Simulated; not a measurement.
# F6YCsNa, r2SCAN: a self-consistent calculation at fixed positions

Program: an electronic-structure code (development build), plane waves with its own PAW datasets. The cell is a crystal's, with a point defect. It was generated, and needn't be a real material.

## Input

Lengths are in Å, energies in eV and positions fractional. Keys for the starting density, mixing and convergence are left out.

```yaml
crystal:
  lattice:
    - [0.068417, 4.345492, 4.315371]
    - [4.318601, 0.068089, 4.315699]
    - [4.47117, 4.498389, -0.08448]
  atoms:
    - { symbol: F, position: [0.745973, 0.233738, 0.258587] }
    - { symbol: F, position: [0.265758, 0.740813, 0.244781] }
    - { symbol: F, position: [0.234541, 0.7553, 0.762956] }
    - { symbol: F, position: [0.757568, 0.25043, 0.763428] }
    - { symbol: F, position: [0.246547, 0.245229, 0.753032] }
    - { symbol: F, position: [0.760451, 0.743581, 0.24268] }
    - { symbol: "Y", position: [0.001585, 0.001389, 0.004543] }
    - { symbol: Cs, position: [0.247636, 0.269646, 0.249363] }
    - { symbol: Na, position: [0.510875, 0.483691, 0.516735] }
kpoints:
  mp_grid: { grid: [4, 4, 4], shift: [0.0, 0.5, 0.5] }
magnetization:
  spin_polarized: false
scf:
  occupations: { method: fermi_dirac }
  lower_state_search: "off"
hamiltonian:
  pseudopotentials: { kind: paw }
  xc: r2scan
basis:
  ecutwfc: 500
```

## Result

- Free energy: -15903.8331 eV per cell, -1767.0926 eV per atom (its zero depends on the PAW datasets)
- Energy extrapolated to zero smearing: -15903.6783 eV per cell
- Valence electrons: 71
- k-points at the start of the run: 32
- Spin: not polarised

Electrons near each atom are the smooth valence density's integral over a sphere (radii in Å: F 0.96, Y 1.40, Cs 1.40, Na 1.40). The spheres may overlap, only waves up to 11 Å⁻¹ are summed, and the values aren't ionic charges.

| Atom | Electrons |
|---|---|
| F 1 | 6.70 |
| F 2 | 6.67 |
| F 3 | 6.69 |
| F 4 | 6.70 |
| F 5 | 6.69 |
| F 6 | 6.68 |
| Y 7 | 9.13 |
| Cs 8 | 6.70 |
| Na 9 | 8.55 |

Long-wave Fourier components of the smooth valence density, as its integral over the cell times exp(-iG·r), in electrons:

| h k l | d, Å | Re | Im |
|---|---|---|---|
| 0 0 1 | 5.194 | 1.54 | -5.35 |
| 1 1 1 | 5.062 | 2.15 | 5.94 |
| 1 0 0 | 4.958 | 0.80 | -5.22 |
| 0 1 0 | 4.958 | -0.26 | -6.53 |
| 1 0 1 | 4.383 | 22.2 | -0.60 |
| 1 1 0 | 4.357 | 22.2 | 1.15 |
| 0 1 1 | 4.356 | 22.3 | 1.39 |
| 1 1 2 | 3.170 | 4.38 | 0.06 |
| 0 1 -1 | 3.119 | 4.02 | 1.40 |
| 1 0 -1 | 3.109 | 4.29 | -1.20 |
| 2 1 1 | 3.062 | 4.11 | 1.03 |
| 1 2 1 | 3.052 | 4.02 | -2.66 |
| 1 -1 0 | 3.015 | 3.94 | -0.55 |
| 1 0 2 | 2.696 | -2.34 | 3.88 |

This state isn't known to be the ground state.
